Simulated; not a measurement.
# H2CdSe2O6, PBE with spin-orbit coupling: a self-consistent calculation at fixed positions

Program: an electronic-structure code (development build), plane waves with its own PAW datasets. The cell is a known structure type with other elements put in, then strained and with its atoms displaced. It was generated, and needn't be a real material.

## Input

Lengths are in Å, energies in eV and positions fractional. Keys for the starting density, mixing and convergence are left out.

```yaml
crystal:
  lattice:
    - [4.922108, -0.000986, 0.001162]
    - [-2.461908, 4.250224, 0.011803]
    - [0.001857, -2.817299, 5.427714]
  atoms:
    - { symbol: H, position: [0.82416, 0.625409, 0.415408] }
    - { symbol: H, position: [0.198452, 0.407461, 0.579759] }
    - { symbol: Cd, position: [0.998083, 0.997416, 0.007694] }
    - { symbol: Se, position: [0.623438, 0.234254, 0.867695] }
    - { symbol: Se, position: [0.368407, 0.753492, 0.129601] }
    - { symbol: O, position: [0.769241, 0.038276, 0.762011] }
    - { symbol: O, position: [0.707722, 0.467929, 0.764] }
    - { symbol: O, position: [0.294074, 0.022896, 0.770495] }
    - { symbol: O, position: [0.242907, 0.986905, 0.253656] }
    - { symbol: O, position: [0.72561, 0.979844, 0.230381] }
    - { symbol: O, position: [0.229371, 0.494127, 0.215746] }
kpoints:
  mp_grid: { grid: [5, 5, 4], shift: [0.0, 0.5, 0.5] }
magnetization:
  noncollinear: true
  spin_orbit: true
scf:
  occupations: { method: fermi_dirac }
hamiltonian:
  pseudopotentials: { kind: paw_fr }
  xc: pbe
basis:
  ecutwfc: 420
```

## Result

- Free energy: -22600.1323 eV per cell, -2054.5575 eV per atom (its zero depends on the PAW datasets)
- Energy extrapolated to zero smearing: -22600.0598 eV per cell
- Valence electrons: 90
- k-points at the start of the run: 50
- Spin: spinor wavefunctions, with every site's spin moment under 0.01 μB

Electrons near each atom are the smooth valence density's integral over a sphere (radii in Å: H 0.66, Cd 1.40, Se 1.40, O 0.95). The spheres may overlap, only waves up to 11 Å⁻¹ are summed, and the values aren't ionic charges.

| Atom | Electrons |
|---|---|
| H 1 | 0.37 |
| H 2 | 0.36 |
| Cd 3 | 20.07 |
| Se 4 | 21.37 |
| Se 5 | 20.15 |
| O 6 | 6.26 |
| O 7 | 6.33 |
| O 8 | 6.46 |
| O 9 | 6.08 |
| O 10 | 6.17 |
| O 11 | 6.34 |

Long-wave Fourier components of the smooth valence density, as its integral over the cell times exp(-iG·r), in electrons:

| h k l | d, Å | Re | Im |
|---|---|---|---|
| 0 0 1 | 5.436 | 37.9 | -0.58 |
| 1 -1 0 | 4.124 | -4.44 | 0.13 |
| 1 0 0 | 4.124 | -2.96 | -0.30 |
| 0 1 -1 | 4.106 | -4.73 | 0.38 |
| 0 1 0 | 3.778 | 25.5 | -1.65 |
| 1 -1 1 | 3.772 | 22.8 | 0.11 |
| 1 0 -1 | 3.770 | 25.1 | 3.02 |
| 1 0 1 | 2.950 | -16.5 | -3.28 |
| 1 -1 -1 | 2.949 | -16.2 | 2.15 |
| 0 1 -2 | 2.933 | -16.9 | 0.82 |
| 0 0 2 | 2.718 | -12.9 | -1.33 |
| 0 1 1 | 2.595 | 30.8 | -0.01 |
| 1 -1 2 | 2.587 | 31.7 | -0.70 |
| 1 0 -2 | 2.585 | 30.0 | 1.56 |

A later search on this cell and these settings reached a state 52 meV per atom lower, so the state above isn't the ground state.
